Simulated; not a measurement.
# O6Sr2ReDy, PBE: a self-consistent calculation at fixed positions

Program: an electronic-structure code (development build), plane waves with its own PAW datasets. The cell is a slab in vacuum. It was generated, and needn't be a real material.

## Input

Lengths are in Å, energies in eV and positions fractional. Keys for the starting density, mixing and convergence are left out.

```yaml
crystal:
  lattice:
    - [5.704131, 0.0, 0.0]
    - [2.723591, -5.050044, 0.0]
    - [0.0, 0.0, 17.237326]
  atoms:
    - { symbol: O, position: [0.884657, 0.382431, 0.102065] }
    - { symbol: O, position: [0.548447, 0.546889, 0.238436] }
    - { symbol: O, position: [0.558449, 0.02707, 0.240707] }
    - { symbol: O, position: [0.870917, 0.873309, 0.102858] }
    - { symbol: O, position: [0.376039, 0.869835, 0.102818] }
    - { symbol: O, position: [0.048531, 0.544848, 0.237759] }
    - { symbol: Sr, position: [0.373784, 0.375226, 0.099532] }
    - { symbol: Sr, position: [0.050006, 0.044218, 0.239475] }
    - { symbol: Re, position: [0.050934, 0.030068, 0.032913] }
    - { symbol: Dy, position: [0.707848, 0.709325, 0.168933] }
kpoints:
  mp_grid: { grid: [4, 4, 1], shift: [0.5, 0.5, 0.0] }
magnetization:
  spin_polarized: false
scf:
  occupations: { method: fermi_dirac }
  lower_state_search: "off"
hamiltonian:
  pseudopotentials: { kind: paw }
  xc: pbe
basis:
  ecutwfc: 420
```

## Result

- Free energy: -31960.0519 eV per cell, -3196.0052 eV per atom (its zero depends on the PAW datasets)
- Energy extrapolated to zero smearing: -31959.6724 eV per cell
- Valence electrons: 91
- k-points at the start of the run: 8
- Spin: not polarised

Electrons near each atom are the smooth valence density's integral over a sphere (radii in Å: O 0.95, Sr 1.40, Re 1.40, Dy 1.40). The spheres may overlap, only waves up to 11 Å⁻¹ are summed, and the values aren't ionic charges.

| Atom | Electrons |
|---|---|
| O 1 | 5.61 |
| O 2 | 5.51 |
| O 3 | 5.50 |
| O 4 | 5.66 |
| O 5 | 5.65 |
| O 6 | 5.48 |
| Sr 7 | 7.95 |
| Sr 8 | 7.92 |
| Re 9 | 13.41 |
| Dy 10 | 19.10 |

Long-wave Fourier components of the smooth valence density, as the integral over the cell of the density times exp(-iG·r), in electrons:

| h k l | d, Å | Re | Im |
|---|---|---|---|
| 0 0 1 | 17.237 | 47.9 | -64.1 |
| 0 0 2 | 8.619 | -15.9 | -50.1 |
| 0 0 3 | 5.746 | -20.5 | -5.26 |
| 0 1 0 | 5.050 | 7.38 | 13.3 |
| 1 0 0 | 5.021 | 7.32 | 10.8 |
| 1 1 0 | 4.912 | -3.86 | -13.3 |
| 0 1 1 | 4.846 | 21.1 | 5.68 |
| 0 1 -1 | 4.846 | -5.27 | 4.42 |
| 1 0 1 | 4.820 | 20.2 | 3.72 |
| 1 0 -1 | 4.820 | -3.94 | 2.44 |
| 1 1 1 | 4.724 | -5.79 | 1.40 |
| 1 1 -1 | 4.724 | 10.8 | -18.1 |
| 0 1 2 | 4.357 | 21.7 | -10.2 |
| 0 1 -2 | 4.357 | -1.49 | -10.5 |

This state isn't known to be the ground state. Spin polarisation was switched off, and a magnetic state may lie much lower.
